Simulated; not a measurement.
# Cs2Er2S4, RPBE +U: a self-consistent calculation at fixed positions

Program: an electronic-structure code (development build), plane waves with its own PAW datasets. The cell is a known structure type with other elements put in, at an estimated volume. It was generated, and needn't be a real material.

## Input

Lengths are in Å, energies in eV and positions fractional. Keys for the starting density, mixing and convergence are left out.

```yaml
crystal:
  lattice:
    - [0.0, 7.085584, 0.0]
    - [-4.090866, 4.723719, 7.404116]
    - [0.0, 4.723719, 7.404116]
  atoms:
    - { symbol: Cs, position: [0.0, 0.0, 0.0] }
    - { symbol: Cs, position: [0.5, 0.5, 0.5] }
    - { symbol: Er, position: [0.0, 0.0, 0.5], spin: -3.0 }
    - { symbol: Er, position: [0.5, 0.5, 0.0], spin: 3.0 }
    - { symbol: S, position: [0.031, 0.5, 0.2035] }
    - { symbol: S, position: [0.531, 0.0, 0.7035] }
    - { symbol: S, position: [0.469, 0.0, 0.2965] }
    - { symbol: S, position: [0.969, 0.5, 0.7965] }
kpoints:
  mp_grid: { grid: [3, 5, 5], shift: [0.0, 0.5, 0.5] }
magnetization:
  spin_polarized: true
scf:
  occupations: { method: fermi_dirac, width: 0.015 }
hamiltonian:
  pseudopotentials: { kind: paw }
  xc: rpbe
  hubbard:
    projectors: all-electron-ortho-atomic
    sites: [{ species: Er, l: f, u_eff: 6.63 }]
    double_counting: amf
basis:
  ecutwfc: 420
```

## Result

- Free energy: -39205.0755 eV per cell, -4900.6344 eV per atom (its zero depends on the PAW datasets)
- Energy extrapolated to zero smearing: -39205.0755 eV per cell
- Valence electrons: 86
- k-points at the start of the run: 38 (the crystal's symmetry wasn't imposed)
- Spin: collinear
- Total spin moment of the cell: about 0.0 μB

Electrons near each atom are the smooth valence density's integral over a sphere (radii in Å: Cs 1.40, Er 1.40, S 1.32). The spheres may overlap, only waves up to 11 Å⁻¹ are summed, and the values aren't ionic charges. The spin moments are the program's own, from other spheres that don't overlap.

| Atom | Electrons | Spin moment, μB |
|---|---|---|
| Cs 1 | 6.77 | 0.00 |
| Cs 2 | 6.77 | 0.00 |
| Er 3 | 19.68 | -1.00 |
| Er 4 | 19.68 | 1.00 |
| S 5 | 5.41 | 0.00 |
| S 6 | 5.41 | 0.00 |
| S 7 | 5.41 | 0.00 |
| S 8 | 5.41 | 0.00 |

Long-wave Fourier components of the smooth valence density, as the integral over the cell of the density times exp(-iG·r), in electrons:

| h k l | d, Å | Re | Im |
|---|---|---|---|
| 0 1 1 | 7.404 | -31.7 | 0.00 |
| 0 2 2 | 3.702 | 28.6 | 0.00 |
| 1 0 1 | 3.499 | -22.0 | 0.00 |
| 1 2 1 | 3.499 | -22.0 | 0.00 |
| 2 1 1 | 3.499 | -22.0 | 0.00 |
| 1 1 0 | 3.375 | 25.4 | 0.00 |
| 1 -1 0 | 3.375 | 25.4 | 0.00 |
| 2 2 2 | 3.375 | 25.4 | 0.00 |
| 2 0 0 | 2.987 | 44.5 | 0.00 |
| 1 1 2 | 2.987 | 44.5 | 0.00 |
| 1 3 2 | 2.987 | 44.5 | 0.00 |
| 1 0 -1 | 2.770 | -17.8 | 0.00 |
| 1 -2 -1 | 2.770 | -17.8 | 0.00 |
| 2 3 3 | 2.770 | -17.8 | 0.00 |

This state isn't known to be the ground state. An open f shell has many self-consistent states, and a run often ends in a higher one.
